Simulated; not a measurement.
# Ba2Ti2O6, r2SCAN +U: a self-consistent calculation at fixed positions

Program: an electronic-structure code (development build), plane waves with its own PAW datasets. The cell matches entry 1559963 of the Crystallography Open Database, at 1.009 times its volume per atom.

## Input

Lengths are in Å, energies in eV and positions fractional. Keys for the starting density, mixing and convergence are left out.

```yaml
crystal:
  lattice:
    - [4.04757787, 0.0, 0.0]
    - [0.0, 8.09515575, 0.0]
    - [0.0, 0.0, 4.04757787]
  atoms:
    - { symbol: Ba, position: [0.0, 0.0, 0.0] }
    - { symbol: Ba, position: [0.0, 0.5, 0.0] }
    - { symbol: Ti, position: [0.5, 0.25, 0.5] }
    - { symbol: Ti, position: [0.5, 0.75, 0.5] }
    - { symbol: O, position: [0.5, 0.25, 0.0] }
    - { symbol: O, position: [0.5, 0.75, 0.0] }
    - { symbol: O, position: [0.0, 0.25, 0.5] }
    - { symbol: O, position: [0.0, 0.75, 0.5] }
    - { symbol: O, position: [0.5, 0.0, 0.5] }
    - { symbol: O, position: [0.5, 0.5, 0.5] }
kpoints:
  mp_grid: { grid: [5, 3, 5], shift: [0.0, 0.5, 0.0] }
magnetization:
  spin_polarized: false
scf:
  occupations: { method: fermi_dirac }
hamiltonian:
  pseudopotentials: { kind: paw }
  xc: r2scan
  hubbard:
    projectors: all-electron-ortho-atomic
    sites: [{ species: Ti, l: d, u_eff: 6.6 }]
basis:
  ecutwfc: 500
```

## Result

- Free energy: -20356.6871 eV per cell, -2035.6687 eV per atom (its zero depends on the PAW datasets)
- Energy extrapolated to zero smearing: -20356.6871 eV per cell
- Valence electrons: 80
- k-points at the start of the run: 12
- Spin: not polarised

Electrons near each atom are the smooth valence density's integral over a sphere (radii in Å: Ba 1.40, Ti 1.40, O 0.95). The spheres may overlap, only waves up to 11 Å⁻¹ are summed, and the values aren't ionic charges.

| Atom | Electrons |
|---|---|
| Ba 1 | 7.42 |
| Ba 2 | 7.42 |
| Ti 3 | 11.27 |
| Ti 4 | 11.27 |
| O 5 | 5.76 |
| O 6 | 5.76 |
| O 7 | 5.76 |
| O 8 | 5.76 |
| O 9 | 5.76 |
| O 10 | 5.76 |

Eigenvalues of the Hubbard occupation matrices (for one spin):

- Ti 3 3d: 0.14 0.14 0.14 0.28 0.28
- Ti 4 3d: 0.14 0.14 0.14 0.28 0.28

Long-wave Fourier components of the smooth valence density, as its integral over the cell times exp(-iG·r), in electrons:

| h k l | d, Å | Re | Im |
|---|---|---|---|
| 0 2 0 | 4.048 | -16.8 | 0.00 |
| 0 0 1 | 4.048 | -16.8 | 0.00 |
| 1 0 0 | 4.048 | -16.8 | 0.00 |
| 0 2 1 | 2.862 | 10.8 | 0.00 |
| 0 2 -1 | 2.862 | 10.8 | 0.00 |
| 1 2 0 | 2.862 | 10.8 | 0.00 |
| 1 -2 0 | 2.862 | 10.8 | 0.00 |
| 1 0 1 | 2.862 | 10.8 | 0.00 |
| 1 0 -1 | 2.862 | 10.8 | 0.00 |
| 1 2 1 | 2.337 | 14.8 | 0.00 |
| 1 2 -1 | 2.337 | 14.8 | 0.00 |
| 1 -2 1 | 2.337 | 14.8 | 0.00 |
| 1 -2 -1 | 2.337 | 14.8 | 0.00 |
| 0 4 0 | 2.024 | 30.2 | 0.00 |

This state isn't known to be the ground state.
